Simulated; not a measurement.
# Cr2F4, PBE +U: a self-consistent calculation at fixed positions

Program: an electronic-structure code (development build), plane waves with its own PAW datasets. The cell is a known structure type with other elements put in, at an estimated volume. It was generated, and needn't be a real material.

## Input

Lengths are in Å, energies in eV and positions fractional. Keys for the starting density, mixing and convergence are left out.

```yaml
crystal:
  lattice:
    - [5.04215605, 0.0, 0.0]
    - [0.0, 5.04215605, 0.0]
    - [0.0, 0.0, 3.31446974]
  atoms:
    - { symbol: Cr, position: [0.0, 0.0, 0.0], spin: 4.0 }
    - { symbol: Cr, position: [0.5, 0.5, 0.5], spin: 4.0 }
    - { symbol: F, position: [0.304, 0.304, 0.0] }
    - { symbol: F, position: [0.696, 0.696, 0.0] }
    - { symbol: F, position: [0.804, 0.196, 0.5] }
    - { symbol: F, position: [0.196, 0.804, 0.5] }
kpoints:
  mp_grid: { grid: [4, 4, 5], shift: [0.5, 0.5, 0.0] }
magnetization:
  spin_polarized: true
scf:
  occupations: { method: fermi_dirac, width: 0.0132 }
hamiltonian:
  pseudopotentials: { kind: paw }
  xc: pbe
  hubbard:
    projectors: all-electron-ortho-atomic
    sites: [{ species: Cr, l: d, u_eff: 4.0 }]
basis:
  ecutwfc: 420
```

## Result

- Free energy: -9988.4276 eV per cell, -1664.7379 eV per atom (its zero depends on the PAW datasets)
- Energy extrapolated to zero smearing: -9988.4276 eV per cell
- Valence electrons: 56
- k-points at the start of the run: 9
- Spin: collinear
- Total spin moment of the cell: about 8.0 μB

Electrons near each atom are the smooth valence density's integral over a sphere (radii in Å: Cr 1.40, F 0.96). The spheres may overlap, only waves up to 11 Å⁻¹ are summed, and the values aren't ionic charges. The spin moments are the program's own, from other spheres that don't overlap.

| Atom | Electrons | Spin moment, μB |
|---|---|---|
| Cr 1 | 12.90 | 3.32 |
| Cr 2 | 12.90 | 3.32 |
| F 3 | 6.72 | 0.02 |
| F 4 | 6.72 | 0.02 |
| F 5 | 6.72 | 0.02 |
| F 6 | 6.72 | 0.02 |

Long-wave Fourier components of the smooth valence density, as the integral over the cell of the density times exp(-iG·r), in electrons:

| h k l | d, Å | Re | Im |
|---|---|---|---|
| 1 1 0 | 3.565 | 23.0 | 0.00 |
| 1 -1 0 | 3.565 | 23.0 | 0.00 |
| 0 1 1 | 2.770 | 10.7 | 0.00 |
| 0 1 -1 | 2.770 | 10.7 | 0.00 |
| 1 0 1 | 2.770 | 10.7 | 0.00 |
| 1 0 -1 | 2.770 | 10.7 | 0.00 |
| 0 2 0 | 2.521 | 1.35 | 0.00 |
| 2 0 0 | 2.521 | 1.35 | 0.00 |
| 1 1 1 | 2.428 | -17.0 | 0.00 |
| 1 1 -1 | 2.428 | -17.0 | 0.00 |
| 1 -1 1 | 2.428 | 17.0 | 0.00 |
| 1 -1 -1 | 2.428 | 17.0 | 0.00 |
| 1 2 0 | 2.255 | 10.8 | 0.00 |
| 1 -2 0 | 2.255 | -10.8 | 0.00 |

This state isn't known to be the ground state.
